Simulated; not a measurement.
# SbS4Cu3, r2SCAN: a self-consistent calculation at fixed positions

Program: an electronic-structure code (development build), plane waves with its own PAW datasets. The cell matches entry 1538022 of the Crystallography Open Database, at 0.970 times its volume per atom.

## Input

Lengths are in Å, energies in eV and positions fractional. Keys for the starting density, mixing and convergence are left out.

```yaml
crystal:
  lattice:
    - [-2.66322519, 2.66322519, 5.32645038]
    - [2.66322519, -2.66322519, 5.32645038]
    - [2.66322519, 2.66322519, -5.32645038]
  atoms:
    - { symbol: Sb, position: [0.0, 0.0, 0.0] }
    - { symbol: S, position: [0.375, 0.375, 0.5] }
    - { symbol: S, position: [0.625, 0.125, 0.0] }
    - { symbol: S, position: [0.875, 0.875, 0.5] }
    - { symbol: S, position: [0.125, 0.625, 0.0] }
    - { symbol: Cu, position: [0.75, 0.25, 0.5] }
    - { symbol: Cu, position: [0.25, 0.75, 0.5] }
    - { symbol: Cu, position: [0.5, 0.5, 0.0] }
kpoints:
  mp_grid: { grid: [4, 4, 5], shift: [0.0, 0.0, 0.0] }
magnetization:
  spin_polarized: true
scf:
  occupations: { method: fermi_dirac }
hamiltonian:
  pseudopotentials: { kind: paw }
  xc: r2scan
basis:
  ecutwfc: 500
```

## Result

- Free energy: -30018.2499 eV per cell, -3752.2812 eV per atom (its zero depends on the PAW datasets)
- Energy extrapolated to zero smearing: -30018.2470 eV per cell
- Valence electrons: 96
- k-points at the start of the run: 27
- Spin: collinear, with every site's spin moment under 0.01 μB

Electrons near each atom are the smooth valence density's integral over a sphere (radii in Å: Sb 1.40, S 1.32, Cu 1.40). The spheres may overlap, only waves up to 11 Å⁻¹ are summed, and the values aren't ionic charges.

| Atom | Electrons |
|---|---|
| Sb 1 | 13.48 |
| S 2 | 5.53 |
| S 3 | 5.53 |
| S 4 | 5.53 |
| S 5 | 5.53 |
| Cu 6 | 18.78 |
| Cu 7 | 18.78 |
| Cu 8 | 18.78 |

Long-wave Fourier components of the smooth valence density, as its integral over the cell times exp(-iG·r), in electrons:

| h k l | d, Å | Re | Im |
|---|---|---|---|
| 1 1 -1 | 5.327 | -5.11 | 0.00 |
| 0 1 0 | 4.764 | -5.30 | 0.00 |
| 0 1 -1 | 4.764 | -5.30 | 0.00 |
| 1 0 0 | 4.764 | -5.30 | 0.00 |
| 1 0 -1 | 4.764 | -5.30 | 0.00 |
| 0 0 1 | 3.766 | -5.73 | 0.00 |
| 1 -1 0 | 3.766 | -5.73 | 0.00 |
| 0 2 -1 | 3.075 | 53.2 | -10.9 |
| 1 1 0 | 3.075 | 53.2 | 10.9 |
| 1 1 -2 | 3.075 | 53.2 | 10.9 |
| 2 0 -1 | 3.075 | 53.2 | -10.9 |
| 1 2 -2 | 2.955 | -5.94 | 0.00 |
| 1 2 -1 | 2.955 | -5.94 | 0.00 |
| 2 1 -2 | 2.955 | -5.94 | 0.00 |

This state isn't known to be the ground state.
